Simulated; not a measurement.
# Bi4As8, BLYP: a self-consistent calculation at fixed positions

Program: an electronic-structure code (development build), plane waves with its own PAW datasets. The cell is a known structure type with other elements put in, at an estimated volume. It was generated, and needn't be a real material.

## Input

Lengths are in Å, energies in eV and positions fractional. Keys for the starting density, mixing and convergence are left out.

```yaml
crystal:
  lattice:
    - [6.52276, 0.0, 0.0]
    - [0.0, 6.52276, 0.0]
    - [0.0, 0.0, 6.52276]
  atoms:
    - { symbol: Bi, position: [0.0, 0.0, 0.0] }
    - { symbol: Bi, position: [0.5, 0.0, 0.5] }
    - { symbol: Bi, position: [0.5, 0.5, 0.0] }
    - { symbol: Bi, position: [0.0, 0.5, 0.5] }
    - { symbol: As, position: [0.38, 0.38, 0.38] }
    - { symbol: As, position: [0.12, 0.62, 0.88] }
    - { symbol: As, position: [0.88, 0.12, 0.62] }
    - { symbol: As, position: [0.62, 0.88, 0.12] }
    - { symbol: As, position: [0.62, 0.62, 0.62] }
    - { symbol: As, position: [0.88, 0.38, 0.12] }
    - { symbol: As, position: [0.12, 0.88, 0.38] }
    - { symbol: As, position: [0.38, 0.12, 0.88] }
kpoints:
  mp_grid: { grid: [3, 3, 3], shift: [0.5, 0.5, 0.5] }
magnetization:
  spin_polarized: false
scf:
  occupations: { method: fermi_dirac }
  lower_state_search: "off"
hamiltonian:
  pseudopotentials: { kind: paw }
  xc: blyp
basis:
  ecutwfc: 420
```

## Result

- Free energy: -88627.4955 eV per cell, -7385.6246 eV per atom (its zero depends on the PAW datasets)
- Energy extrapolated to zero smearing: -88627.4239 eV per cell
- Valence electrons: 180
- k-points at the start of the run: 4
- Spin: not polarised

Electrons near each atom are the smooth valence density's integral over a sphere (radii in Å: Bi 1.40, As 1.40). The spheres may overlap, only waves up to 11 Å⁻¹ are summed, and the values aren't ionic charges.

| Atom | Electrons |
|---|---|
| Bi 1 | 13.03 |
| Bi 2 | 13.03 |
| Bi 3 | 13.03 |
| Bi 4 | 13.03 |
| As 5 | 14.10 |
| As 6 | 14.10 |
| As 7 | 14.10 |
| As 8 | 14.10 |
| As 9 | 14.10 |
| As 10 | 14.10 |
| As 11 | 14.10 |
| As 12 | 14.10 |

Long-wave Fourier components of the smooth valence density, as its integral over the cell times exp(-iG·r), in electrons:

| h k l | d, Å | Re | Im |
|---|---|---|---|
| 1 1 1 | 3.766 | 3.30 | 0.00 |
| 1 1 -1 | 3.766 | 3.30 | 0.00 |
| 1 -1 1 | 3.766 | 3.30 | 0.00 |
| 1 -1 -1 | 3.766 | 3.30 | 0.00 |
| 0 0 2 | 3.261 | 39.7 | 0.00 |
| 0 2 0 | 3.261 | 39.7 | 0.00 |
| 2 0 0 | 3.261 | 39.7 | 0.00 |
| 0 2 1 | 2.917 | 54.1 | 0.00 |
| 0 2 -1 | 2.917 | -54.1 | 0.00 |
| 1 0 2 | 2.917 | 54.1 | 0.00 |
| 1 0 -2 | 2.917 | -54.1 | 0.00 |
| 2 1 0 | 2.917 | 54.1 | 0.00 |
| 2 -1 0 | 2.917 | -54.1 | 0.00 |
| 1 1 2 | 2.663 | -36.9 | 0.00 |

This state isn't known to be the ground state.
